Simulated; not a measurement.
# B2Ru3, PBE: a self-consistent calculation at fixed positions

Program: an electronic-structure code (development build), plane waves with its own PAW datasets. The cell is a crystal's, with a point defect. It was generated, and needn't be a real material.

## Input

Lengths are in Å, energies in eV and positions fractional. Keys for the starting density, mixing and convergence are left out.

```yaml
crystal:
  lattice:
    - [5.851598, 0.030071, -0.097558]
    - [-2.899757, 4.867775, 0.121786]
    - [-0.053024, 0.04582, 3.012132]
  atoms:
    - { symbol: B, position: [0.342195, 0.668266, 0.995351] }
    - { symbol: B, position: [0.653781, 0.340407, 0.999555] }
    - { symbol: Ru, position: [0.514664, 0.015298, 0.491353] }
    - { symbol: Ru, position: [0.494791, 0.4879, 0.503666] }
    - { symbol: Ru, position: [0.005664, 0.506407, 0.510291] }
kpoints:
  mp_grid: { grid: [4, 4, 6], shift: [0.5, 0.5, 0.5] }
magnetization:
  spin_polarized: false
scf:
  occupations: { method: fermi_dirac }
  lower_state_search: "off"
hamiltonian:
  pseudopotentials: { kind: paw }
  xc: pbe
basis:
  ecutwfc: 420
```

## Result

- Free energy: -17944.4687 eV per cell, -3588.8937 eV per atom (its zero depends on the PAW datasets)
- Energy extrapolated to zero smearing: -17944.3086 eV per cell
- Valence electrons: 54
- k-points at the start of the run: 48
- Spin: not polarised

Electrons near each atom are the smooth valence density's integral over a sphere (radii in Å: B 1.15, Ru 1.40). The spheres may overlap, only waves up to 11 Å⁻¹ are summed, and the values aren't ionic charges.

| Atom | Electrons |
|---|---|
| B 1 | 2.89 |
| B 2 | 3.04 |
| Ru 3 | 15.15 |
| Ru 4 | 15.19 |
| Ru 5 | 15.00 |

Long-wave Fourier components of the smooth valence density, as its integral over the cell times exp(-iG·r), in electrons:

| h k l | d, Å | Re | Im |
|---|---|---|---|
| 1 0 0 | 5.042 | -15.5 | 0.29 |
| 1 -1 0 | 4.992 | -14.9 | -0.78 |
| 0 1 0 | 4.881 | -15.2 | -1.66 |
| 0 0 1 | 3.010 | -26.0 | 0.38 |
| 2 -1 0 | 2.924 | -6.84 | -0.23 |
| 1 1 0 | 2.857 | -6.54 | 3.39 |
| 1 -2 0 | 2.830 | -6.53 | 0.71 |
| 1 -1 -1 | 2.631 | 7.53 | 0.31 |
| 1 0 -1 | 2.600 | 7.04 | -0.98 |
| 0 1 1 | 2.597 | 7.18 | -0.07 |
| 1 0 1 | 2.569 | 7.15 | 0.57 |
| 1 -1 1 | 2.528 | 7.23 | 0.47 |
| 0 1 -1 | 2.528 | 7.17 | 2.26 |
| 2 0 0 | 2.521 | 23.2 | -1.57 |

This state isn't known to be the ground state.
